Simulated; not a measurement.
# Pd2Si2La, r2SCAN with spin-orbit coupling: a self-consistent calculation at fixed positions

Program: an electronic-structure code (development build), plane waves with its own PAW datasets. The cell is strained, with displaced atoms. It was generated, and needn't be a real material.

## Input

Lengths are in Å, energies in eV and positions fractional. Keys for the starting density, mixing and convergence are left out.

```yaml
crystal:
  lattice:
    - [0.002587, 4.283926, 0.054918]
    - [4.277532, 0.002587, 0.038199]
    - [2.09587, 2.079726, -4.868692]
  atoms:
    - { symbol: Pd, position: [0.738576, 0.228883, 0.503727], spin: 1, spin_axis: [0.36808, 0.36525, -0.85505] }
    - { symbol: Pd, position: [0.225922, 0.750709, 0.50082], spin: 1, spin_axis: [0.36808, 0.36525, -0.85505] }
    - { symbol: Si, position: [0.367375, 0.366861, 0.259228] }
    - { symbol: Si, position: [0.627779, 0.637561, 0.755538] }
    - { symbol: La, position: [0.977268, 0.002537, 0.00915] }
kpoints:
  mp_grid: { grid: [5, 5, 4], shift: [0.5, 0.5, 0.0] }
magnetization:
  noncollinear: true
  spin_orbit: true
scf:
  occupations: { method: methfessel_paxton, width: 0.0137 }
hamiltonian:
  pseudopotentials: { kind: paw_fr }
  xc: r2scan
basis:
  ecutwfc: 500
```

## Result

- Free energy: -21489.9762 eV per cell, -4297.9952 eV per atom (its zero depends on the PAW datasets)
- Energy extrapolated to zero smearing: -21489.9762 eV per cell
- Valence electrons: 55
- k-points at the start of the run: 100
- Spin: spinor wavefunctions, with every site's spin moment under 0.01 μB

Electrons near each atom are the smooth valence density's integral over a sphere (radii in Å: Pd 1.40, Si 1.40, La 1.40). The spheres may overlap, only waves up to 11 Å⁻¹ are summed, and the values aren't ionic charges.

| Atom | Electrons |
|---|---|
| Pd 1 | 17.60 |
| Pd 2 | 17.59 |
| Si 3 | 3.66 |
| Si 4 | 3.63 |
| La 5 | 8.21 |

Long-wave Fourier components of the smooth valence density, as the integral over the cell of the density times exp(-iG·r), in electrons:

| h k l | d, Å | Re | Im |
|---|---|---|---|
| 0 0 1 | 4.913 | -23.1 | 0.02 |
| 1 0 0 | 3.964 | 4.25 | 0.93 |
| 0 1 0 | 3.948 | 5.20 | 0.06 |
| 0 1 1 | 3.896 | 1.27 | -0.34 |
| 1 0 1 | 3.890 | 1.64 | 0.45 |
| 1 1 1 | 3.028 | -17.0 | -3.64 |
| 1 -1 0 | 3.025 | -17.2 | -0.42 |
| 1 0 -1 | 2.635 | 3.37 | 0.59 |
| 0 1 -1 | 2.623 | 2.43 | 0.03 |
| 1 1 0 | 2.614 | 23.2 | 4.02 |
| 1 -1 -1 | 2.582 | 23.1 | 1.88 |
| 0 1 2 | 2.578 | 4.73 | -0.43 |
| 1 0 2 | 2.570 | 4.90 | 0.12 |
| 1 -1 1 | 2.570 | 22.9 | 0.95 |

This state isn't known to be the ground state.
